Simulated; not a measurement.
# Li4B2O7Al, r2SCAN: a self-consistent calculation at fixed positions

Program: an electronic-structure code (development build), plane waves with its own PAW datasets. The cell is a crystal's, with a point defect. It was generated, and needn't be a real material.

## Input

Lengths are in Å, energies in eV and positions fractional. Keys for the starting density, mixing and convergence are left out.

```yaml
crystal:
  lattice:
    - [-2.881227, 0.16857, 4.867657]
    - [2.616257, 0.116408, 4.710161]
    - [2.697655, 5.427464, 0.08715]
  atoms:
    - { symbol: Li, position: [0.476091, 0.485062, 0.25051] }
    - { symbol: Li, position: [0.75648, 0.789624, 0.240134] }
    - { symbol: Li, position: [0.507807, 0.522567, 0.746168] }
    - { symbol: Li, position: [0.231813, 0.227046, 0.749459] }
    - { symbol: B, position: [0.119045, 0.134222, 0.247977] }
    - { symbol: B, position: [0.859521, 0.877367, 0.744759] }
    - { symbol: O, position: [0.303869, 0.15766, 0.084968] }
    - { symbol: O, position: [0.143885, 0.326403, 0.394585] }
    - { symbol: O, position: [0.270042, 0.766815, 0.413812] }
    - { symbol: O, position: [0.766723, 0.265602, 0.092519] }
    - { symbol: O, position: [0.694389, 0.851345, 0.908539] }
    - { symbol: O, position: [0.851209, 0.683421, 0.584331] }
    - { symbol: Al, position: [0.743278, 0.236832, 0.599872] }
    - { symbol: O, position: [0.233211, 0.737914, 0.90286] }
kpoints:
  mp_grid: { grid: [4, 4, 4], shift: [0.5, 0.5, 0.5] }
magnetization:
  spin_polarized: false
scf:
  occupations: { method: cold, width: 0.068 }
  lower_state_search: "off"
hamiltonian:
  pseudopotentials: { kind: paw }
  xc: r2scan
basis:
  ecutwfc: 500
```

## Result

- Free energy: -5646.3616 eV per cell, -403.3115 eV per atom (its zero depends on the PAW datasets)
- Energy extrapolated to zero smearing: -5646.3622 eV per cell
- Valence electrons: 63
- k-points at the start of the run: 32
- Spin: not polarised

Electrons near each atom are the smooth valence density's integral over a sphere (radii in Å: Li 1.40, B 1.15, O 0.95, Al 1.40). The spheres may overlap, only waves up to 11 Å⁻¹ are summed, and the values aren't ionic charges.

| Atom | Electrons |
|---|---|
| Li 1 | 3.41 |
| Li 2 | 3.49 |
| Li 3 | 3.68 |
| Li 4 | 3.41 |
| B 5 | 3.51 |
| B 6 | 3.68 |
| O 7 | 5.56 |
| O 8 | 5.61 |
| O 9 | 5.61 |
| O 10 | 5.54 |
| O 11 | 5.61 |
| O 12 | 5.58 |
| Al 13 | 2.34 |
| O 14 | 5.49 |

Long-wave Fourier components of the smooth valence density, as its integral over the cell times exp(-iG·r), in electrons:

| h k l | d, Å | Re | Im |
|---|---|---|---|
| 0 0 1 | 5.446 | 3.47 | -2.15 |
| 1 1 0 | 4.777 | -4.02 | -0.42 |
| 1 0 0 | 4.529 | 1.78 | -4.02 |
| 1 0 -1 | 4.380 | -0.59 | 3.45 |
| 0 1 1 | 4.300 | -3.60 | -3.88 |
| 0 1 0 | 4.254 | 0.33 | 4.33 |
| 1 1 1 | 3.702 | -2.20 | -0.84 |
| 1 1 -1 | 3.490 | 8.08 | 2.22 |
| 1 0 1 | 2.977 | -9.89 | 3.15 |
| 0 1 2 | 2.883 | -8.94 | 2.40 |
| 1 0 -2 | 2.852 | -8.94 | -0.97 |
| 0 1 -1 | 2.841 | 15.0 | -4.68 |
| 2 1 0 | 2.775 | -11.1 | -3.96 |
| 1 -1 -1 | 2.745 | -3.05 | -2.13 |

This state isn't known to be the ground state.
